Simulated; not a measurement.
# KScS2Se, a composed functional: a self-consistent calculation at fixed positions

Program: an electronic-structure code (development build), plane waves with its own PAW datasets. The cell is a crystal's, with a point defect. It was generated, and needn't be a real material.

## Input

Lengths are in Å, energies in eV and positions fractional. Keys for the starting density, mixing and convergence are left out.

```yaml
crystal:
  lattice:
    - [4.239437, -0.004714, -0.013185]
    - [-2.123801, 3.672764, 0.033074]
    - [-0.022328, -2.388839, 8.030188]
  atoms:
    - { symbol: K, position: [0.996818, 0.003919, 0.984897] }
    - { symbol: Sc, position: [0.532897, 0.988329, 0.512229] }
    - { symbol: S, position: [0.245929, 0.479918, 0.695403] }
    - { symbol: S, position: [0.75684, 0.518583, 0.301279] }
    - { symbol: Se, position: [0.277528, 0.270589, 0.348189] }
kpoints:
  mp_grid: { grid: [3, 3, 2], shift: [0, 0, 0] }
magnetization:
  spin_polarized: false
scf:
  occupations: { method: fermi_dirac }
hamiltonian:
  pseudopotentials: { kind: paw }
  xc:
    exchange: pbe
    correlation: pbe
    exx: { coeff: 0.235, omega: 0.289 }
basis:
  ecutwfc: 420
```

## Result

The hybrid ran on the mesh above. Its free energy and density were then corrected to a 5×5×3 mesh, by adding the change that a PBE run showed between the two meshes.

- Free energy: -10952.4665 eV per cell, -2190.4933 eV per atom (its zero depends on the PAW datasets)
- Valence electrons: 48
- k-points at the start of the run: 10
- Spin: not polarised

Electrons near each atom are the smooth valence density's integral over a sphere (radii in Å: K 1.40, Sc 1.40, S 1.32, Se 1.40). The spheres may overlap, only waves up to 11 Å⁻¹ are summed, and the values aren't ionic charges.

| Atom | Electrons |
|---|---|
| K 1 | 7.84 |
| Sc 2 | 9.41 |
| S 3 | 5.29 |
| S 4 | 5.97 |
| Se 5 | 15.90 |

Long-wave Fourier components of the smooth valence density, as its integral over the cell times exp(-iG·r), in electrons:

| h k l | d, Å | Re | Im |
|---|---|---|---|
| 0 0 1 | 8.047 | -14.1 | -10.6 |
| 0 0 2 | 4.024 | 3.27 | 11.8 |
| 1 -1 0 | 3.639 | 11.8 | 1.75 |
| 1 0 0 | 3.627 | -2.88 | -10.5 |
| 0 1 -1 | 3.621 | 11.0 | 3.98 |
| 0 1 0 | 3.526 | 4.49 | -11.5 |
| 1 0 -1 | 3.507 | 17.0 | 4.08 |
| 1 -1 1 | 3.503 | -1.62 | -11.1 |
| 1 -1 -1 | 3.156 | 10.9 | 7.85 |
| 1 0 1 | 3.137 | 8.99 | 6.81 |
| 0 1 -2 | 3.116 | 6.29 | 5.33 |
| 0 1 1 | 2.942 | -6.93 | 7.61 |
| 1 0 -2 | 2.918 | -7.82 | 4.63 |
| 1 -1 2 | 2.906 | -1.17 | 13.9 |

This state isn't known to be the ground state.
